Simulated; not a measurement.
# Sb2Au2Pr2, PBE: a self-consistent calculation at fixed positions

Program: an electronic-structure code (development build), plane waves with its own PAW datasets. The cell is a known structure type with other elements put in, then strained and with its atoms displaced. It was generated, and needn't be a real material.

## Input

Lengths are in Å, energies in eV and positions fractional. Keys for the starting density, mixing and convergence are left out.

```yaml
crystal:
  lattice:
    - [2.284349, 3.967412, -0.002991]
    - [-2.330608, 3.99412, 0.019357]
    - [-0.040617, 0.017174, 8.730892]
  atoms:
    - { symbol: Sb, position: [0.331, 0.3379, 0.251802], spin: 0.0 }
    - { symbol: Sb, position: [0.66166, 0.661629, 0.749282], spin: 0.0 }
    - { symbol: Au, position: [0.329789, 0.336061, 0.746152], spin: 0.0 }
    - { symbol: Au, position: [0.671328, 0.66793, 0.247366], spin: 0.0 }
    - { symbol: Pr, position: [0.997788, 0.00403, 0.003496], spin: 2.0 }
    - { symbol: Pr, position: [0.99439, 0.009036, 0.49566], spin: -2.0 }
kpoints:
  mp_grid: { grid: [5, 5, 2], shift: [0.0, 0.0, 0.0] }
magnetization:
  spin_polarized: true
scf:
  occupations: { method: cold, width: 0.0481 }
hamiltonian:
  pseudopotentials: { kind: paw }
  xc: pbe
basis:
  ecutwfc: 420
```

## Result

- Free energy: -53141.5455 eV per cell, -8856.9242 eV per atom (its zero depends on the PAW datasets)
- Energy extrapolated to zero smearing: -53141.5463 eV per cell
- Valence electrons: 94
- k-points at the start of the run: 26
- Spin: collinear
- Total spin moment of the cell: about 0.0 μB

Electrons near each atom are the smooth valence density's integral over a sphere (radii in Å: Sb 1.40, Au 1.40, Pr 1.40). The spheres may overlap, only waves up to 11 Å⁻¹ are summed, and the values aren't ionic charges. The spin moments are the program's own, from other spheres that don't overlap.

| Atom | Electrons | Spin moment, μB |
|---|---|---|
| Sb 1 | 13.30 | 0.00 |
| Sb 2 | 13.29 | 0.00 |
| Au 3 | 17.97 | 0.00 |
| Au 4 | 17.99 | 0.00 |
| Pr 5 | 10.38 | 2.37 |
| Pr 6 | 10.38 | -2.36 |

Long-wave Fourier components of the smooth valence density, as the integral over the cell of the density times exp(-iG·r), in electrons:

| h k l | d, Å | Re | Im |
|---|---|---|---|
| 0 0 1 | 8.730 | -0.36 | -0.57 |
| 0 0 2 | 4.365 | -35.8 | -0.98 |
| 0 1 0 | 4.013 | -10.4 | -0.48 |
| 1 1 0 | 3.981 | -9.49 | -0.27 |
| 1 0 0 | 3.973 | -9.22 | 0.17 |
| 0 1 1 | 3.660 | 6.10 | 0.09 |
| 0 1 -1 | 3.632 | -5.78 | 1.44 |
| 1 1 1 | 3.627 | -4.89 | 0.00 |
| 1 0 -1 | 3.624 | -5.99 | 1.24 |
| 1 1 -1 | 3.616 | 5.13 | -0.93 |
| 1 0 1 | 3.607 | 6.24 | -0.45 |
| 0 1 2 | 2.969 | 32.1 | -0.12 |
| 1 0 -2 | 2.947 | 30.7 | -0.02 |
| 1 1 2 | 2.947 | 30.9 | 0.31 |

This state isn't known to be the ground state. An open f shell has many self-consistent states, and a run often ends in a higher one.
